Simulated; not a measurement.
# PIr2, PBEsol with spin-orbit coupling: a self-consistent calculation at fixed positions

Program: an electronic-structure code (development build), plane waves with its own PAW datasets. The cell is strained, with displaced atoms. It was generated, and needn't be a real material.

## Input

Lengths are in Å, energies in eV and positions fractional. Keys for the starting density, mixing and convergence are left out.

```yaml
crystal:
  lattice:
    - [0.031045, 2.80266, 2.797799]
    - [2.802629, 0.014684, 2.81416]
    - [2.822419, 2.838811, -0.005106]
  atoms:
    - { symbol: P, position: [0.884381, 0.994715, 0.027473] }
    - { symbol: Ir, position: [0.241046, 0.323542, 0.26898], spin: 1, spin_axis: [0.70506, 0.70915, -0.00128] }
    - { symbol: Ir, position: [0.724858, 0.710473, 0.806564], spin: 1, spin_axis: [0.70506, 0.70915, -0.00128] }
kpoints:
  mp_grid: { grid: [6, 6, 6], shift: [0.0, 0.0, 0.0] }
magnetization:
  noncollinear: true
  spin_orbit: true
scf:
  occupations: { method: fermi_dirac }
hamiltonian:
  pseudopotentials: { kind: paw_fr }
  xc: pbesol
basis:
  ecutwfc: 420
```

## Result

- Free energy: -24400.0733 eV per cell, -8133.3578 eV per atom (its zero depends on the PAW datasets)
- Energy extrapolated to zero smearing: -24400.0482 eV per cell
- Valence electrons: 39
- k-points at the start of the run: 216
- Spin: spinor wavefunctions, with every site's spin moment under 0.01 μB

Electrons near each atom are the smooth valence density's integral over a sphere (radii in Å: P 1.39, Ir 1.40). The spheres may overlap, only waves up to 11 Å⁻¹ are summed, and the values aren't ionic charges.

| Atom | Electrons |
|---|---|
| P 1 | 6.08 |
| Ir 2 | 16.53 |
| Ir 3 | 16.41 |

Long-wave Fourier components of the smooth valence density, as its integral over the cell times exp(-iG·r), in electrons:

| h k l | d, Å | Re | Im |
|---|---|---|---|
| 0 0 1 | 3.264 | 4.50 | -0.96 |
| 1 1 1 | 3.256 | 7.55 | -0.32 |
| 0 1 0 | 3.233 | -5.41 | 0.85 |
| 1 0 0 | 3.208 | 0.36 | 1.17 |
| 1 0 1 | 2.813 | -17.1 | 3.28 |
| 1 1 0 | 2.808 | -16.0 | 1.13 |
| 0 1 1 | 2.797 | -15.4 | 5.85 |
| 1 1 2 | 2.002 | 10.3 | -4.96 |
| 0 1 -1 | 1.995 | 10.2 | 1.36 |
| 1 2 1 | 1.986 | 8.60 | -2.81 |
| 2 1 1 | 1.980 | 10.4 | -1.09 |
| 1 0 -1 | 1.978 | 10.5 | 3.93 |
| 1 -1 0 | 1.966 | 10.4 | 2.38 |
| 1 0 2 | 1.707 | -1.53 | 0.64 |

This state isn't known to be the ground state.
